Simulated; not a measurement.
# Ru2Sb2, PBE +U: a self-consistent calculation at fixed positions

Program: an electronic-structure code (development build), plane waves with its own PAW datasets. The cell is a known structure type with other elements put in, at an estimated volume. It was generated, and needn't be a real material.

## Input

Lengths are in Å, energies in eV and positions fractional. Keys for the starting density, mixing and convergence are left out.

```yaml
crystal:
  lattice:
    - [2.83651197, 2.83651197, 0.0]
    - [-2.83651197, 2.83651197, 0.0]
    - [0.0, 0.0, 5.67302395]
  atoms:
    - { symbol: Ru, position: [0.0, 0.0, 0.0], spin: 5.0 }
    - { symbol: Ru, position: [0.5, 0.5, 0.5], spin: 5.0 }
    - { symbol: Sb, position: [0.0, 0.0, 0.5] }
    - { symbol: Sb, position: [0.5, 0.5, 0.0] }
kpoints:
  mp_grid: { grid: [5, 5, 3], shift: [0.5, 0.5, 0.5] }
magnetization:
  spin_polarized: true
scf:
  occupations: { method: gaussian, width: 0.0839 }
  lower_state_search: full
hamiltonian:
  pseudopotentials: { kind: paw }
  xc: pbe
  hubbard:
    projectors: all-electron-ortho-atomic
    sites: [{ species: Ru, l: d, u_eff: 2.66 }]
basis:
  ecutwfc: 420
```

## Result

- Free energy: -24720.0011 eV per cell, -6180.0003 eV per atom (its zero depends on the PAW datasets)
- Energy extrapolated to zero smearing: -24719.9978 eV per cell
- Valence electrons: 62
- k-points at the start of the run: 38 (the crystal's symmetry wasn't imposed)
- Spin: collinear
- Total spin moment of the cell: about 0.0 μB

Electrons near each atom are the smooth valence density's integral over a sphere (radii in Å: Ru 1.40, Sb 1.40). The spheres may overlap, only waves up to 11 Å⁻¹ are summed, and the values aren't ionic charges. The spin moments are the program's own, from other spheres that don't overlap.

| Atom | Electrons | Spin moment, μB |
|---|---|---|
| Ru 1 | 14.94 | -1.37 |
| Ru 2 | 14.94 | 1.37 |
| Sb 3 | 13.07 | 0.01 |
| Sb 4 | 13.07 | -0.01 |

Long-wave Fourier components of the smooth valence density, as its integral over the cell times exp(-iG·r), in electrons:

| h k l | d, Å | Re | Im |
|---|---|---|---|
| 0 1 1 | 3.275 | 1.90 | 0.00 |
| 0 1 -1 | 3.275 | 1.90 | 0.00 |
| 1 0 1 | 3.275 | 2.02 | 0.00 |
| 1 0 -1 | 3.275 | 1.84 | 0.00 |
| 0 0 2 | 2.837 | 34.9 | 0.00 |
| 1 1 0 | 2.837 | 35.2 | 0.00 |
| 1 -1 0 | 2.837 | 35.2 | 0.00 |
| 1 1 2 | 2.006 | 23.6 | 0.00 |
| 1 1 -2 | 2.006 | 23.3 | 0.00 |
| 1 -1 2 | 2.006 | 23.6 | 0.00 |
| 1 -1 -2 | 2.006 | 23.3 | 0.00 |
| 0 2 0 | 2.006 | 23.4 | 0.00 |
| 2 0 0 | 2.006 | 23.5 | 0.00 |
| 0 1 3 | 1.710 | -1.07 | 0.00 |

This state isn't known to be the ground state.
